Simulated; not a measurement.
# Ce3Ga3Mg3, PBE: a self-consistent calculation at fixed positions

Program: an electronic-structure code (development build), plane waves with its own PAW datasets. The cell is a known structure type with other elements put in, then strained and with its atoms displaced. It was generated, and needn't be a real material.

## Input

Lengths are in Å, energies in eV and positions fractional. Keys for the starting density, mixing and convergence are left out.

```yaml
crystal:
  lattice:
    - [3.773417, 6.652153, -0.038498]
    - [-3.75849, 6.643535, 0.027916]
    - [-0.040235, -0.003702, 4.542978]
  atoms:
    - { symbol: Ce, position: [0.411873, 0.589881, 0.983611] }
    - { symbol: Ce, position: [0.606047, 0.947466, 0.96268] }
    - { symbol: Ce, position: [0.018368, 0.434317, 0.017956] }
    - { symbol: Ga, position: [0.012357, 0.005354, 0.98245] }
    - { symbol: Ga, position: [0.32395, 0.314818, 0.455754] }
    - { symbol: Ga, position: [0.67453, 0.706803, 0.526878] }
    - { symbol: Mg, position: [0.771127, 0.289684, 0.497768] }
    - { symbol: Mg, position: [0.222559, 0.975576, 0.465135] }
    - { symbol: Mg, position: [0.011457, 0.752722, 0.513023] }
kpoints:
  mp_grid: { grid: [3, 3, 4], shift: [0.5, 0.5, 0.5] }
magnetization:
  spin_polarized: false
scf:
  occupations: { method: fermi_dirac }
  lower_state_search: "off"
hamiltonian:
  pseudopotentials: { kind: paw }
  xc: pbe
basis:
  ecutwfc: 420
```

## Result

- Free energy: -36849.1980 eV per cell, -4094.3553 eV per atom (its zero depends on the PAW datasets)
- Energy extrapolated to zero smearing: -36848.7997 eV per cell
- Valence electrons: 105
- k-points at the start of the run: 18
- Spin: not polarised

Electrons near each atom are the smooth valence density's integral over a sphere (radii in Å: Ce 1.40, Ga 1.40, Mg 1.40). The spheres may overlap, only waves up to 11 Å⁻¹ are summed, and the values aren't ionic charges.

| Atom | Electrons |
|---|---|
| Ce 1 | 9.29 |
| Ce 2 | 9.38 |
| Ce 3 | 9.33 |
| Ga 4 | 12.01 |
| Ga 5 | 11.98 |
| Ga 6 | 12.23 |
| Mg 7 | 8.88 |
| Mg 8 | 9.01 |
| Mg 9 | 8.99 |

Long-wave Fourier components of the smooth valence density, as its integral over the cell times exp(-iG·r), in electrons:

| h k l | d, Å | Re | Im |
|---|---|---|---|
| 1 1 0 | 6.648 | -1.16 | -3.00 |
| 1 0 0 | 6.559 | 6.74 | -1.81 |
| 0 1 0 | 6.546 | 3.05 | 6.22 |
| 0 0 1 | 4.542 | -12.7 | 0.50 |
| 2 1 0 | 3.823 | 19.8 | -2.20 |
| 1 2 0 | 3.816 | 13.1 | -8.71 |
| 1 -1 0 | 3.765 | 16.3 | -1.34 |
| 1 0 -1 | 3.763 | 11.3 | -0.34 |
| 0 1 1 | 3.758 | -0.09 | 2.05 |
| 1 1 -1 | 3.753 | 7.43 | -0.31 |
| 1 1 1 | 3.748 | 8.41 | 1.67 |
| 0 1 -1 | 3.707 | 11.6 | -1.24 |
| 1 0 1 | 3.706 | -1.02 | -1.31 |
| 2 2 0 | 3.324 | 14.6 | -10.8 |

This state isn't known to be the ground state.
